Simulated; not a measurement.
# DySi2Os2, r2SCAN: a self-consistent calculation at fixed positions

Program: an electronic-structure code (development build), plane waves with its own PAW datasets. The cell is a known structure type with other elements put in, at an estimated volume. It was generated, and needn't be a real material.

## Input

Lengths are in Å, energies in eV and positions fractional. Keys for the starting density, mixing and convergence are left out.

```yaml
crystal:
  lattice:
    - [0.0, 4.095339, 0.0]
    - [4.095339, 0.0, 0.0]
    - [2.047669, 2.047669, -4.789338]
  atoms:
    - { symbol: Dy, position: [0.0, 0.0, 0.0] }
    - { symbol: Si, position: [0.3726, 0.3726, 0.2548] }
    - { symbol: Si, position: [0.6274, 0.6274, 0.7452] }
    - { symbol: Os, position: [0.75, 0.25, 0.5] }
    - { symbol: Os, position: [0.25, 0.75, 0.5] }
kpoints:
  mp_grid: { grid: [5, 5, 4], shift: [0.5, 0.5, 0.5] }
magnetization:
  spin_polarized: false
scf:
  occupations: { method: fermi_dirac }
  lower_state_search: standard
hamiltonian:
  pseudopotentials: { kind: paw }
  xc: r2scan
basis:
  ecutwfc: 500
```

## Result

- Free energy: -34690.4980 eV per cell, -6938.0996 eV per atom (its zero depends on the PAW datasets)
- Energy extrapolated to zero smearing: -34690.3335 eV per cell
- Valence electrons: 60
- k-points at the start of the run: 50 (the crystal's symmetry wasn't imposed)
- Spin: not polarised

Electrons near each atom are the smooth valence density's integral over a sphere (radii in Å: Dy 1.40, Si 1.40, Os 1.40). The spheres may overlap, only waves up to 11 Å⁻¹ are summed, and the values aren't ionic charges.

| Atom | Electrons |
|---|---|
| Dy 1 | 17.86 |
| Si 2 | 4.30 |
| Si 3 | 4.30 |
| Os 4 | 15.30 |
| Os 5 | 15.30 |

Long-wave Fourier components of the smooth valence density, as its integral over the cell times exp(-iG·r), in electrons:

| h k l | d, Å | Re | Im |
|---|---|---|---|
| 0 0 1 | 4.789 | -9.45 | 0.00 |
| 0 1 0 | 3.766 | 12.0 | 0.00 |
| 1 0 0 | 3.766 | 12.0 | 0.00 |
| 0 1 1 | 3.766 | 12.0 | 0.00 |
| 1 0 1 | 3.766 | 12.0 | 0.00 |
| 1 -1 0 | 2.896 | -3.35 | 0.00 |
| 1 1 1 | 2.896 | -3.35 | 0.00 |
| 0 1 -1 | 2.518 | 11.8 | 0.00 |
| 1 0 -1 | 2.518 | 11.8 | 0.00 |
| 0 1 2 | 2.518 | 11.8 | 0.00 |
| 1 0 2 | 2.518 | 11.8 | 0.00 |
| 1 1 0 | 2.478 | 25.2 | 0.00 |
| 1 -1 1 | 2.478 | 25.2 | 0.00 |
| 1 -1 -1 | 2.478 | 25.2 | 0.00 |

This state isn't known to be the ground state.
